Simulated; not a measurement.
# Cd4As4Na4, RPBE: a self-consistent calculation at fixed positions

Program: an electronic-structure code (development build), plane waves with its own PAW datasets. The cell is strained, with displaced atoms. It was generated, and needn't be a real material.

## Input

Lengths are in Å, energies in eV and positions fractional. Keys for the starting density, mixing and convergence are left out.

```yaml
crystal:
  lattice:
    - [7.578114, -0.021331, 0.044846]
    - [-0.012589, 4.479504, 0.004715]
    - [0.047616, 0.008483, 7.99345]
  atoms:
    - { symbol: Cd, position: [0.363535, 0.715874, 0.055246] }
    - { symbol: Cd, position: [0.139922, 0.347231, 0.623011] }
    - { symbol: Cd, position: [0.881191, 0.762327, 0.393504] }
    - { symbol: Cd, position: [0.673141, 0.231254, 0.901063] }
    - { symbol: As, position: [0.724523, 0.745455, 0.065746] }
    - { symbol: As, position: [0.783935, 0.215682, 0.584062] }
    - { symbol: As, position: [0.273102, 0.726703, 0.406101] }
    - { symbol: As, position: [0.299043, 0.270415, 0.906585] }
    - { symbol: Na, position: [0.502261, 0.729036, 0.673861] }
    - { symbol: Na, position: [0.013786, 0.206835, 0.200826] }
    - { symbol: Na, position: [0.976476, 0.716787, 0.817994] }
    - { symbol: Na, position: [0.483808, 0.277491, 0.303162] }
kpoints:
  mp_grid: { grid: [3, 4, 3], shift: [0.0, 0.0, 0.0] }
magnetization:
  spin_polarized: false
scf:
  occupations: { method: cold, width: 0.0768 }
  lower_state_search: "off"
hamiltonian:
  pseudopotentials: { kind: paw }
  xc: rpbe
basis:
  ecutwfc: 420
```

## Result

- Free energy: -58457.6344 eV per cell, -4871.4695 eV per atom (its zero depends on the PAW datasets)
- Energy extrapolated to zero smearing: -58457.6350 eV per cell
- Valence electrons: 176
- k-points at the start of the run: 19
- Spin: not polarised

Electrons near each atom are the smooth valence density's integral over a sphere (radii in Å: Cd 1.40, As 1.40, Na 1.40). The spheres may overlap, only waves up to 11 Å⁻¹ are summed, and the values aren't ionic charges.

| Atom | Electrons |
|---|---|
| Cd 1 | 18.87 |
| Cd 2 | 18.80 |
| Cd 3 | 18.70 |
| Cd 4 | 18.84 |
| As 5 | 14.13 |
| As 6 | 14.07 |
| As 7 | 14.05 |
| As 8 | 14.22 |
| Na 9 | 8.30 |
| Na 10 | 8.26 |
| Na 11 | 8.36 |
| Na 12 | 8.30 |

Long-wave Fourier components of the smooth valence density, as the integral over the cell of the density times exp(-iG·r), in electrons:

| h k l | d, Å | Re | Im |
|---|---|---|---|
| 0 0 1 | 7.993 | 4.84 | 6.53 |
| 1 0 0 | 7.578 | -0.94 | 0.76 |
| 1 0 1 | 5.532 | -30.5 | 2.32 |
| 1 0 -1 | 5.467 | -28.5 | 2.07 |
| 0 1 0 | 4.479 | -12.7 | 3.09 |
| 0 0 2 | 3.997 | 23.3 | 7.16 |
| 0 1 1 | 3.911 | 32.1 | -6.32 |
| 0 1 -1 | 3.904 | -27.5 | 5.99 |
| 1 -1 0 | 3.866 | -1.81 | 18.7 |
| 1 1 0 | 3.847 | 2.78 | 14.7 |
| 2 0 0 | 3.789 | -26.3 | 16.1 |
| 1 0 2 | 3.552 | -13.4 | 0.55 |
| 1 0 -2 | 3.518 | -5.82 | 4.40 |
| 1 -1 1 | 3.486 | -2.40 | -14.5 |

This state isn't known to be the ground state.
